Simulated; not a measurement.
# TlY, a composed functional: a self-consistent calculation at fixed positions

Program: an electronic-structure code (development build), plane waves with its own PAW datasets. The cell is a known structure type with other elements put in, then strained and with its atoms displaced. It was generated, and needn't be a real material.

## Input

Lengths are in Å, energies in eV and positions fractional. Keys for the starting density, mixing and convergence are left out.

```yaml
crystal:
  lattice:
    - [4.03449, -0.013271, 0.015073]
    - [-0.013271, 4.011829, 0.005378]
    - [0.015073, 0.005378, 4.05141]
  atoms:
    - { symbol: Tl, position: [0.017771, 0.007474, 0.999044] }
    - { symbol: "Y", position: [0.485382, 0.499599, 0.500397] }
kpoints:
  mp_grid: { grid: [3, 3, 3], shift: [0, 0, 0] }
magnetization:
  spin_polarized: false
scf:
  occupations: { method: cold, width: 0.0398 }
hamiltonian:
  pseudopotentials: { kind: paw }
  xc: { exchange: pbe, correlation: pbe, exx: { coeff: 0.191 } }
basis:
  ecutwfc: 420
```

## Result

The hybrid ran on the mesh above. Its free energy and density were then corrected to a 5×5×5 mesh, by adding the change that a PBE run showed between the two meshes.

- Free energy: -15295.5313 eV per cell, -7647.7657 eV per atom (its zero depends on the PAW datasets)
- Valence electrons: 24
- k-points at the start of the run: 14
- Spin: not polarised

Electrons near each atom are the smooth valence density's integral over a sphere (radii in Å: Tl 1.40, Y 1.40). The spheres may overlap, only waves up to 11 Å⁻¹ are summed, and the values aren't ionic charges.

| Atom | Electrons |
|---|---|
| Tl 1 | 11.30 |
| Y 2 | 8.64 |

Long-wave Fourier components of the smooth valence density, as its integral over the cell times exp(-iG·r), in electrons:

| h k l | d, Å | Re | Im |
|---|---|---|---|
| 0 0 1 | 4.051 | 2.20 | 0.07 |
| 1 0 0 | 4.034 | 2.17 | -1.64 |
| 0 1 0 | 4.012 | 2.19 | -0.44 |
| 1 0 1 | 2.869 | 11.4 | -0.26 |
| 0 1 1 | 2.854 | 11.3 | -0.27 |
| 1 -1 0 | 2.854 | 11.3 | 0.01 |
| 1 0 -1 | 2.848 | 11.2 | -0.30 |
| 0 1 -1 | 2.847 | 11.3 | -0.32 |
| 1 1 0 | 2.835 | 11.1 | -0.56 |
| 1 -1 1 | 2.337 | 1.12 | -0.61 |
| 1 1 1 | 2.331 | 1.07 | -1.09 |
| 1 -1 -1 | 2.330 | 1.11 | -0.69 |
| 1 1 -1 | 2.315 | 1.04 | -1.15 |
| 0 0 2 | 2.026 | 6.87 | 0.03 |

This state isn't known to be the ground state.
